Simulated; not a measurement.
# Au4Sm4, PBE: a self-consistent calculation at fixed positions

Program: an electronic-structure code (development build), plane waves with its own PAW datasets. The cell is strained, with displaced atoms. It was generated, and needn't be a real material.

## Input

Lengths are in Å, energies in eV and positions fractional. Keys for the starting density, mixing and convergence are left out.

```yaml
crystal:
  lattice:
    - [7.153639, 3.700691, 0.025337]
    - [0.012913, 7.375557, 0.05353]
    - [-0.000714, 0.026765, 3.65465]
  atoms:
    - { symbol: Au, position: [0.993178, 0.995542, 0.993282] }
    - { symbol: Au, position: [0.005186, 0.491598, 0.024812] }
    - { symbol: Au, position: [0.511622, 0.243373, 0.981776] }
    - { symbol: Au, position: [0.508815, 0.761693, 0.977527] }
    - { symbol: Sm, position: [0.248014, 0.119136, 0.534589] }
    - { symbol: Sm, position: [0.265672, 0.610807, 0.479663] }
    - { symbol: Sm, position: [0.740183, 0.369474, 0.544675] }
    - { symbol: Sm, position: [0.75044, 0.879312, 0.45115] }
kpoints:
  mp_grid: { grid: [3, 3, 5], shift: [0.5, 0.0, 0.0] }
magnetization:
  spin_polarized: false
scf:
  occupations: { method: fermi_dirac }
  lower_state_search: "off"
hamiltonian:
  pseudopotentials: { kind: paw }
  xc: pbe
basis:
  ecutwfc: 420
```

## Result

- Free energy: -85563.7086 eV per cell, -10695.4636 eV per atom (its zero depends on the PAW datasets)
- Energy extrapolated to zero smearing: -85562.1325 eV per cell
- Valence electrons: 140
- k-points at the start of the run: 23
- Spin: not polarised

Electrons near each atom are the smooth valence density's integral over a sphere (radii in Å: Au 1.40, Sm 1.40). The spheres may overlap, only waves up to 11 Å⁻¹ are summed, and the values aren't ionic charges.

| Atom | Electrons |
|---|---|
| Au 1 | 17.88 |
| Au 2 | 17.85 |
| Au 3 | 17.92 |
| Au 4 | 17.89 |
| Sm 5 | 13.72 |
| Sm 6 | 13.71 |
| Sm 7 | 13.74 |
| Sm 8 | 13.75 |

Long-wave Fourier components of the smooth valence density, as its integral over the cell times exp(-iG·r), in electrons:

| h k l | d, Å | Re | Im |
|---|---|---|---|
| 1 0 0 | 7.147 | -1.98 | 2.46 |
| 1 1 0 | 6.564 | 0.06 | 1.71 |
| 0 1 0 | 6.545 | 2.11 | -1.59 |
| 2 1 0 | 4.009 | -1.88 | 1.76 |
| 1 -1 0 | 3.996 | -0.45 | 2.65 |
| 1 2 0 | 3.688 | 13.4 | -2.76 |
| 0 0 1 | 3.654 | 14.3 | 2.60 |
| 2 0 0 | 3.574 | 13.4 | -2.65 |
| 2 2 0 | 3.282 | 0.83 | 6.47 |
| 0 2 0 | 3.272 | 2.33 | 3.01 |
| 1 0 -1 | 3.254 | 0.65 | 6.86 |
| 1 0 1 | 3.253 | 2.21 | -2.47 |
| 1 1 1 | 3.210 | 3.82 | 4.25 |
| 0 1 1 | 3.209 | 7.08 | 1.58 |

This state isn't known to be the ground state.
